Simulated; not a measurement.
# LuRh2As2, a composed functional: a self-consistent calculation at fixed positions

Program: an electronic-structure code (development build), plane waves with its own PAW datasets. The cell is a known structure type with other elements put in, at an estimated volume. It was generated, and needn't be a real material.

## Input

Lengths are in Å, energies in eV and positions fractional. Keys for the starting density, mixing and convergence are left out.

```yaml
crystal:
  lattice:
    - [0.0, 4.351609, 0.0]
    - [4.351609, 0.0, 0.0]
    - [2.175805, 2.175805, -4.956789]
  atoms:
    - { symbol: Lu, position: [0.0, 0.0, 0.0] }
    - { symbol: Rh, position: [0.75, 0.25, 0.5] }
    - { symbol: Rh, position: [0.25, 0.75, 0.5] }
    - { symbol: As, position: [0.278, 0.278, 0.444] }
    - { symbol: As, position: [0.722, 0.722, 0.556] }
kpoints:
  mp_grid: { grid: [3, 3, 2], shift: [0, 0, 0] }
magnetization:
  spin_polarized: false
scf:
  occupations: { method: fermi_dirac }
hamiltonian:
  pseudopotentials: { kind: paw }
  xc: { exchange: pbe, correlation: pbe, exx: { coeff: 0.431 } }
basis:
  ecutwfc: 420
```

## Result

The hybrid ran on the mesh above. Its free energy and density were then corrected to a 5×5×4 mesh, by adding the change that a PBE run showed between the two meshes.

- Free energy: -37254.0875 eV per cell, -7450.8175 eV per atom (its zero depends on the PAW datasets)
- Valence electrons: 89
- k-points at the start of the run: 8
- Spin: not polarised

Electrons near each atom are the smooth valence density's integral over a sphere (radii in Å: Lu 1.40, Rh 1.40, As 1.40). The spheres may overlap, only waves up to 11 Å⁻¹ are summed, and the values aren't ionic charges.

| Atom | Electrons |
|---|---|
| Lu 1 | 22.66 |
| Rh 2 | 17.32 |
| Rh 3 | 17.32 |
| As 4 | 15.30 |
| As 5 | 15.30 |

Long-wave Fourier components of the smooth valence density, as its integral over the cell times exp(-iG·r), in electrons:

| h k l | d, Å | Re | Im |
|---|---|---|---|
| 0 0 1 | 4.957 | -31.2 | 0.00 |
| 0 1 0 | 3.985 | 15.5 | 0.00 |
| 0 1 1 | 3.985 | 15.5 | 0.00 |
| 1 0 0 | 3.985 | 15.5 | 0.00 |
| 1 0 1 | 3.985 | 15.5 | 0.00 |
| 1 -1 0 | 3.077 | 15.7 | 0.00 |
| 1 1 1 | 3.077 | 15.6 | 0.00 |
| 0 1 -1 | 2.632 | 24.8 | 0.00 |
| 1 0 -1 | 2.632 | 24.8 | 0.00 |
| 0 1 2 | 2.632 | 24.8 | 0.00 |
| 1 0 2 | 2.632 | 24.8 | 0.00 |
| 1 -1 -1 | 2.614 | 17.7 | 0.00 |
| 1 1 0 | 2.614 | 17.7 | 0.00 |
| 1 1 2 | 2.614 | 17.6 | 0.00 |

This state isn't known to be the ground state.
